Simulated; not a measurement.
# Ca2C2N4, Hartree-Fock: a self-consistent calculation at fixed positions

Program: an electronic-structure code (development build), plane waves with its own PAW datasets. The cell is strained, with displaced atoms. It was generated, and needn't be a real material.

## Input

Lengths are in Å, energies in eV and positions fractional. Keys for the starting density, mixing and convergence are left out.

```yaml
crystal:
  lattice:
    - [0.056944, -2.002145, 3.081952]
    - [2.533591, -4.824172, -2.894197]
    - [4.105855, 1.38536, 3.069202]
  atoms:
    - { symbol: Ca, position: [0.001553, 0.994872, 0.997003] }
    - { symbol: Ca, position: [0.50845, 0.503135, 0.002908] }
    - { symbol: C, position: [0.256044, 0.256726, 0.49384] }
    - { symbol: C, position: [0.750773, 0.747799, 0.499749] }
    - { symbol: "N", position: [0.372362, 0.212379, 0.249693] }
    - { symbol: "N", position: [0.878167, 0.708144, 0.256909] }
    - { symbol: "N", position: [0.099891, 0.293867, 0.759613] }
    - { symbol: "N", position: [0.628134, 0.784481, 0.746463] }
kpoints:
  mp_grid: { grid: [3, 2, 2], shift: [0, 0, 0] }
magnetization:
  spin_polarized: false
scf:
  occupations: { method: fermi_dirac }
hamiltonian:
  pseudopotentials: { kind: paw }
  xc: hf
basis:
  ecutwfc: 420
```

## Result

The hybrid ran on the mesh above. Its free energy and density were then corrected to a 5×3×4 mesh, by adding the change that a PBE run showed between the two meshes.

- Free energy: -5606.1636 eV per cell, -700.7705 eV per atom (its zero depends on the PAW datasets)
- Valence electrons: 48
- k-points at the start of the run: 8
- Spin: not polarised

Electrons near each atom are the smooth valence density's integral over a sphere (radii in Å: Ca 1.40, C 1.06, N 1.02). The spheres may overlap, only waves up to 11 Å⁻¹ are summed, and the values aren't ionic charges.

| Atom | Electrons |
|---|---|
| Ca 1 | 8.48 |
| Ca 2 | 8.54 |
| C 3 | 5.07 |
| C 4 | 5.44 |
| N 5 | 5.53 |
| N 6 | 5.57 |
| N 7 | 5.35 |
| N 8 | 5.54 |

Long-wave Fourier components of the smooth valence density, as the integral over the cell of the density times exp(-iG·r), in electrons:

| h k l | d, Å | Re | Im |
|---|---|---|---|
| 0 1 0 | 6.061 | -0.61 | 0.47 |
| 0 0 1 | 4.881 | 9.27 | -0.03 |
| 0 1 -1 | 4.196 | 0.25 | -0.32 |
| 0 1 1 | 3.501 | -0.08 | -0.06 |
| 1 0 1 | 3.456 | -0.52 | 0.49 |
| 1 0 0 | 3.419 | 0.50 | 0.74 |
| 1 1 0 | 3.118 | -5.07 | -0.56 |
| 1 -1 1 | 3.036 | -5.44 | -0.65 |
| 0 2 0 | 3.030 | -5.49 | 0.19 |
| 1 1 1 | 2.969 | 22.8 | -0.20 |
| 1 -1 0 | 2.855 | 21.2 | -0.27 |
| 0 2 -1 | 2.816 | 20.8 | 0.10 |
| 1 0 2 | 2.455 | -0.16 | 0.77 |
| 0 0 2 | 2.441 | 0.50 | 0.65 |

This state isn't known to be the ground state.
